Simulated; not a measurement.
# In2Rb4Au7, PBE: a self-consistent calculation at fixed positions

Program: an electronic-structure code (development build), plane waves with its own PAW datasets. The cell is a known structure type with other elements put in, then strained and with its atoms displaced. It was generated, and needn't be a real material.

## Input

Lengths are in Å, energies in eV and positions fractional. Keys for the starting density, mixing and convergence are left out.

```yaml
crystal:
  lattice:
    - [7.012752, -0.054142, -0.018199]
    - [-3.553264, 6.043605, 0.021512]
    - [-3.547953, 2.053017, 9.963276]
  atoms:
    - { symbol: In, position: [0.41669, 0.541649, 0.355138] }
    - { symbol: In, position: [0.52047, 0.482221, 0.624042] }
    - { symbol: Rb, position: [0.823723, 0.164629, 0.437285] }
    - { symbol: Rb, position: [0.16534, 0.783684, 0.574006] }
    - { symbol: Au, position: [0.000208, 0.017969, 0.997947] }
    - { symbol: Au, position: [0.805931, 0.241331, 0.745024] }
    - { symbol: Au, position: [0.806547, 0.860748, 0.764983] }
    - { symbol: Au, position: [0.193429, 0.217051, 0.768407] }
    - { symbol: Au, position: [0.2366, 0.793783, 0.223613] }
    - { symbol: Au, position: [0.771991, 0.764089, 0.202179] }
    - { symbol: Au, position: [0.189385, 0.176709, 0.22616] }
    - { symbol: Rb, position: [0.687266, 0.337729, 0.033683] }
    - { symbol: Rb, position: [0.275039, 0.665109, 0.941104] }
kpoints:
  mp_grid: { grid: [3, 3, 2], shift: [0.5, 0.5, 0.5] }
magnetization:
  spin_polarized: false
scf:
  occupations: { method: fermi_dirac }
  lower_state_search: "off"
hamiltonian:
  pseudopotentials: { kind: paw }
  xc: pbe
basis:
  ecutwfc: 420
```

## Result

- Free energy: -116313.3527 eV per cell, -8947.1810 eV per atom (its zero depends on the PAW datasets)
- Energy extrapolated to zero smearing: -116313.2951 eV per cell
- Valence electrons: 195
- k-points at the start of the run: 9
- Spin: not polarised

Electrons near each atom are the smooth valence density's integral over a sphere (radii in Å: In 1.40, Rb 1.40, Au 1.40). The spheres may overlap, only waves up to 11 Å⁻¹ are summed, and the values aren't ionic charges.

| Atom | Electrons |
|---|---|
| In 1 | 11.60 |
| In 2 | 11.48 |
| Rb 3 | 7.45 |
| Rb 4 | 7.44 |
| Au 5 | 17.86 |
| Au 6 | 17.84 |
| Au 7 | 17.91 |
| Au 8 | 17.91 |
| Au 9 | 17.84 |
| Au 10 | 17.77 |
| Au 11 | 17.80 |
| Rb 12 | 7.44 |
| Rb 13 | 7.45 |

Long-wave Fourier components of the smooth valence density, as its integral over the cell times exp(-iG·r), in electrons:

| h k l | d, Å | Re | Im |
|---|---|---|---|
| 0 0 1 | 9.950 | 17.0 | 1.98 |
| 1 -1 -1 | 5.984 | 24.7 | -3.86 |
| 1 0 0 | 5.896 | 26.1 | -4.23 |
| 0 1 0 | 5.893 | 21.0 | -1.81 |
| 1 -1 0 | 5.633 | 50.8 | 13.4 |
| 0 1 1 | 5.588 | 53.8 | 3.06 |
| 1 0 -1 | 5.586 | 50.9 | -7.26 |
| 0 0 2 | 4.975 | -57.7 | -12.0 |
| 1 -1 -2 | 4.738 | -2.30 | -2.62 |
| 1 0 1 | 4.679 | -4.34 | 8.35 |
| 0 1 -1 | 4.674 | -7.81 | 0.25 |
| 1 -1 1 | 4.253 | -0.77 | -4.25 |
| 0 1 2 | 4.246 | -0.83 | 1.23 |
| 1 0 -2 | 4.243 | -10.8 | 3.22 |

This state isn't known to be the ground state.
